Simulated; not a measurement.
# CoFe, PBE with spin-orbit coupling: a self-consistent calculation at fixed positions

Program: an electronic-structure code (development build), plane waves with its own PAW datasets. The cell is a known structure type with other elements put in, at an estimated volume. It was generated, and needn't be a real material.

## Input

Lengths are in Å, energies in eV and positions fractional. Keys for the starting density, mixing and convergence are left out.

```yaml
crystal:
  lattice:
    - [3.68455585, 1.84227792, 1.84227792]
    - [1.84227792, 3.68455585, 1.84227792]
    - [1.84227792, 1.84227792, 3.68455585]
  atoms:
    - { symbol: Co, position: [0.0, 0.0, 0.0], spin: 2.93, spin_axis: [0.0, 0.0, 1.0] }
    - { symbol: Fe, position: [0.5, 0.5, 0.5], spin: 3.91, spin_axis: [0.21149, 0.0, 0.97738] }
kpoints:
  mp_grid: { grid: [8, 8, 8], shift: [0.0, 0.0, 0.0] }
magnetization:
  noncollinear: true
  spin_orbit: true
scf:
  occupations: { method: fermi_dirac }
hamiltonian:
  pseudopotentials: { kind: paw_fr }
  xc: pbe
basis:
  ecutwfc: 420
```

## Result

The moments were held by a constraint that the input above leaves out: spin_locking {"lock_directions": true}.

- Free energy: -9606.9015 eV per cell, -4803.4507 eV per atom (its zero depends on the PAW datasets)
- Energy extrapolated to zero smearing: -9606.8654 eV per cell
- Valence electrons: 33
- k-points at the start of the run: 260
- Spin: spinor wavefunctions
- Total spin moment of the cell: about (0.6, 0.0, 4.3) μB

Electrons near each atom are the smooth valence density's integral over a sphere (radii in Å: Co 1.39, Fe 1.40). The spheres may overlap, only waves up to 11 Å⁻¹ are summed, and the values aren't ionic charges. The spin moments are the program's own, under a smooth weight round each atom that overlaps its neighbours', so an atom can show some of a neighbour's spin and they needn't add up to the total.

| Atom | Electrons | Spin moment (x, y, z), μB |
|---|---|---|
| Co 1 | 16.67 | 0.01, 0.00, 1.71 |
| Fe 2 | 15.73 | 0.54, 0.00, 2.52 |

Long-wave Fourier components of the smooth valence density, as its integral over the cell times exp(-iG·r), in electrons:

| h k l | d, Å | Re | Im |
|---|---|---|---|
| 1 1 1 | 4.255 | 1.11 | 0.00 |
| 0 0 1 | 2.222 | 1.18 | 0.00 |
| 0 1 0 | 2.222 | 1.18 | 0.00 |
| 1 0 0 | 2.222 | 1.18 | 0.00 |
| 0 1 1 | 2.127 | 18.9 | 0.00 |
| 1 0 1 | 2.127 | 18.9 | 0.00 |
| 1 1 0 | 2.127 | 18.9 | 0.00 |
| 2 2 2 | 2.127 | 18.9 | 0.00 |
| 1 1 2 | 1.842 | 16.5 | 0.00 |
| 1 2 1 | 1.842 | 16.5 | 0.00 |
| 2 1 1 | 1.842 | 16.5 | 0.00 |
| 1 2 2 | 1.691 | 1.13 | 0.00 |
| 2 1 2 | 1.691 | 1.13 | 0.00 |
| 2 2 1 | 1.691 | 1.13 | 0.00 |
